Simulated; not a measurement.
# Ge2Ni2Pt2, r2SCAN: a self-consistent calculation at fixed positions

Program: an electronic-structure code (development build), plane waves with its own PAW datasets. The cell is a known structure type with other elements put in, then strained and with its atoms displaced. It was generated, and needn't be a real material.

## Input

Lengths are in Å, energies in eV and positions fractional. Keys for the starting density, mixing and convergence are left out.

```yaml
crystal:
  lattice:
    - [1.926761, 3.426046, 0.023488]
    - [-1.947542, 3.438044, 0.048982]
    - [-0.032227, 0.05289, 4.957994]
  atoms:
    - { symbol: Ge, position: [0.332597, 0.309579, 0.27486] }
    - { symbol: Ge, position: [0.682386, 0.660781, 0.744839] }
    - { symbol: Ni, position: [0.387694, 0.304138, 0.745919] }
    - { symbol: Ni, position: [0.684522, 0.687382, 0.25764] }
    - { symbol: Pt, position: [0.992643, 0.007073, 0.001408] }
    - { symbol: Pt, position: [0.034147, 0.956557, 0.511483] }
kpoints:
  mp_grid: { grid: [5, 5, 4], shift: [0.0, 0.5, 0.5] }
magnetization:
  spin_polarized: false
scf:
  occupations: { method: fermi_dirac }
  lower_state_search: "off"
hamiltonian:
  pseudopotentials: { kind: paw }
  xc: r2scan
basis:
  ecutwfc: 500
```

## Result

- Free energy: -45368.0873 eV per cell, -7561.3479 eV per atom (its zero depends on the PAW datasets)
- Energy extrapolated to zero smearing: -45368.0530 eV per cell
- Valence electrons: 100
- k-points at the start of the run: 50
- Spin: not polarised

Electrons near each atom are the smooth valence density's integral over a sphere (radii in Å: Ge 1.40, Ni 1.38, Pt 1.40). The spheres may overlap, only waves up to 11 Å⁻¹ are summed, and the values aren't ionic charges.

| Atom | Electrons |
|---|---|
| Ge 1 | 13.96 |
| Ge 2 | 13.93 |
| Ni 3 | 18.76 |
| Ni 4 | 18.73 |
| Pt 5 | 17.83 |
| Pt 6 | 17.95 |

Long-wave Fourier components of the smooth valence density, as its integral over the cell times exp(-iG·r), in electrons:

| h k l | d, Å | Re | Im |
|---|---|---|---|
| 0 0 1 | 4.957 | -3.38 | 1.09 |
| 1 1 0 | 3.431 | -3.19 | 3.28 |
| 0 1 0 | 3.382 | 4.04 | 1.57 |
| 1 0 0 | 3.365 | -2.38 | 2.31 |
| 1 1 1 | 2.850 | -5.38 | 4.46 |
| 0 1 1 | 2.822 | 9.58 | -2.73 |
| 1 1 -1 | 2.794 | 8.73 | -7.05 |
| 1 0 -1 | 2.785 | -2.82 | 6.72 |
| 1 0 1 | 2.783 | 6.05 | -0.19 |
| 0 1 -1 | 2.766 | -6.62 | -2.04 |
| 0 0 2 | 2.478 | -23.6 | 1.19 |
| 1 1 2 | 2.030 | 31.9 | -3.98 |
| 0 1 2 | 2.020 | 28.0 | 0.17 |
| 1 0 -2 | 1.996 | 30.3 | -2.55 |

This state isn't known to be the ground state.
